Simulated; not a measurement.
# Ba2CuCsO2, PBE with spin-orbit coupling: a self-consistent calculation at fixed positions

Program: an electronic-structure code (development build), plane waves with its own PAW datasets. The cell is a known structure type with other elements put in, at an estimated volume. It was generated, and needn't be a real material.

## Input

Lengths are in Å, energies in eV and positions fractional. Keys for the starting density, mixing and convergence are left out.

```yaml
crystal:
  lattice:
    - [4.415865, 0.0, 0.0]
    - [-2.207932, 3.824256, 0.0]
    - [-2.207932, 1.274752, 10.114569]
  atoms:
    - { symbol: Ba, position: [0.7475, 0.2525, 0.2425] }
    - { symbol: Ba, position: [0.2525, 0.7475, 0.7575] }
    - { symbol: Cu, position: [0.5, 0.5, 0.5] }
    - { symbol: Cs, position: [0.0, 0.0, 0.0] }
    - { symbol: O, position: [0.439, 0.561, 0.317] }
    - { symbol: O, position: [0.561, 0.439, 0.683] }
kpoints:
  mp_grid: { grid: [5, 5, 2], shift: [0.0, 0.0, 0.0] }
magnetization:
  noncollinear: true
  spin_orbit: true
scf:
  occupations: { method: fermi_dirac }
hamiltonian:
  pseudopotentials: { kind: paw_fr }
  xc: pbe
basis:
  ecutwfc: 420
```

## Result

- Free energy: -25345.2172 eV per cell, -4224.2029 eV per atom (its zero depends on the PAW datasets)
- Energy extrapolated to zero smearing: -25345.1578 eV per cell
- Valence electrons: 60
- k-points at the start of the run: 18
- Spin: spinor wavefunctions, with every site's spin moment under 0.01 μB

Electrons near each atom are the smooth valence density's integral over a sphere (radii in Å: Ba 1.40, Cu 1.40, Cs 1.40, O 0.95). The spheres may overlap, only waves up to 11 Å⁻¹ are summed, and the values aren't ionic charges.

| Atom | Electrons |
|---|---|
| Ba 1 | 7.42 |
| Ba 2 | 7.42 |
| Cu 3 | 18.93 |
| Cs 4 | 6.78 |
| O 5 | 5.60 |
| O 6 | 5.60 |

Long-wave Fourier components of the smooth valence density, as its integral over the cell times exp(-iG·r), in electrons:

| h k l | d, Å | Re | Im |
|---|---|---|---|
| 0 0 1 | 10.115 | -14.5 | 0.00 |
| 0 0 2 | 5.057 | 2.75 | 0.00 |
| 0 1 0 | 3.794 | -21.5 | 0.00 |
| 1 0 0 | 3.794 | -21.5 | 0.00 |
| 1 -1 -1 | 3.794 | -21.5 | 0.00 |
| 1 0 -1 | 3.708 | 17.7 | 0.00 |
| 1 -1 0 | 3.708 | 17.7 | 0.00 |
| 0 1 1 | 3.708 | 17.7 | 0.00 |
| 1 -1 -2 | 3.415 | 27.7 | 0.00 |
| 0 1 -1 | 3.415 | 27.7 | 0.00 |
| 1 0 1 | 3.415 | 27.7 | 0.00 |
| 0 0 3 | 3.372 | -3.33 | 0.00 |
| 1 0 -2 | 3.235 | -8.97 | 0.00 |
| 0 1 2 | 3.235 | -8.97 | 0.00 |

This state isn't known to be the ground state.
